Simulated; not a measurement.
# SrFeO2, r2SCAN: a self-consistent calculation at fixed positions

Program: an electronic-structure code (development build), plane waves with its own PAW datasets. The cell is strained, with displaced atoms. It was generated, and needn't be a real material.

## Input

Lengths are in Å, energies in eV and positions fractional. Keys for the starting density, mixing and convergence are left out.

```yaml
crystal:
  lattice:
    - [3.906502, -0.033739, 0.011289]
    - [-0.033739, 4.06405, 0.049394]
    - [0.009828, 0.043004, 3.526707]
  atoms:
    - { symbol: Sr, position: [0.491115, 0.499709, 0.506524] }
    - { symbol: Fe, position: [0.000709, 0.979557, 0.026858] }
    - { symbol: O, position: [0.498709, 0.989863, 0.008938] }
    - { symbol: O, position: [0.993577, 0.50954, 0.975953] }
kpoints:
  mp_grid: { grid: [5, 5, 5], shift: [0.0, 0.0, 0.5] }
magnetization:
  spin_polarized: false
scf:
  occupations: { method: fermi_dirac }
  lower_state_search: "off"
hamiltonian:
  pseudopotentials: { kind: paw }
  xc: r2scan
basis:
  ecutwfc: 500
```

## Result

- Free energy: -9179.8675 eV per cell, -2294.9669 eV per atom (its zero depends on the PAW datasets)
- Energy extrapolated to zero smearing: -9179.7817 eV per cell
- Valence electrons: 38
- k-points at the start of the run: 63
- Spin: not polarised

Electrons near each atom are the smooth valence density's integral over a sphere (radii in Å: Sr 1.40, Fe 1.40, O 0.95). The spheres may overlap, only waves up to 11 Å⁻¹ are summed, and the values aren't ionic charges.

| Atom | Electrons |
|---|---|
| Sr 1 | 8.09 |
| Fe 2 | 15.91 |
| O 3 | 5.68 |
| O 4 | 5.67 |

Long-wave Fourier components of the smooth valence density, as the integral over the cell of the density times exp(-iG·r), in electrons:

| h k l | d, Å | Re | Im |
|---|---|---|---|
| 0 1 0 | 4.063 | 6.63 | 2.31 |
| 1 0 0 | 3.906 | 6.80 | -0.23 |
| 0 0 1 | 3.526 | 16.4 | -1.37 |
| 1 -1 0 | 2.840 | 6.63 | -1.45 |
| 1 1 0 | 2.792 | 6.53 | 1.39 |
| 0 1 1 | 2.696 | 14.6 | -0.94 |
| 0 1 -1 | 2.631 | 13.9 | 4.59 |
| 1 0 1 | 2.625 | 14.1 | -0.77 |
| 1 0 -1 | 2.610 | 14.1 | 1.36 |
| 1 -1 -1 | 2.226 | -0.60 | 0.22 |
| 1 1 1 | 2.212 | -0.55 | -0.96 |
| 1 -1 1 | 2.198 | -0.83 | -3.25 |
| 1 1 -1 | 2.167 | -0.75 | 2.49 |
| 0 2 0 | 2.031 | 16.8 | 2.21 |

This state isn't known to be the ground state. Spin polarisation was switched off, and a magnetic state may lie much lower.
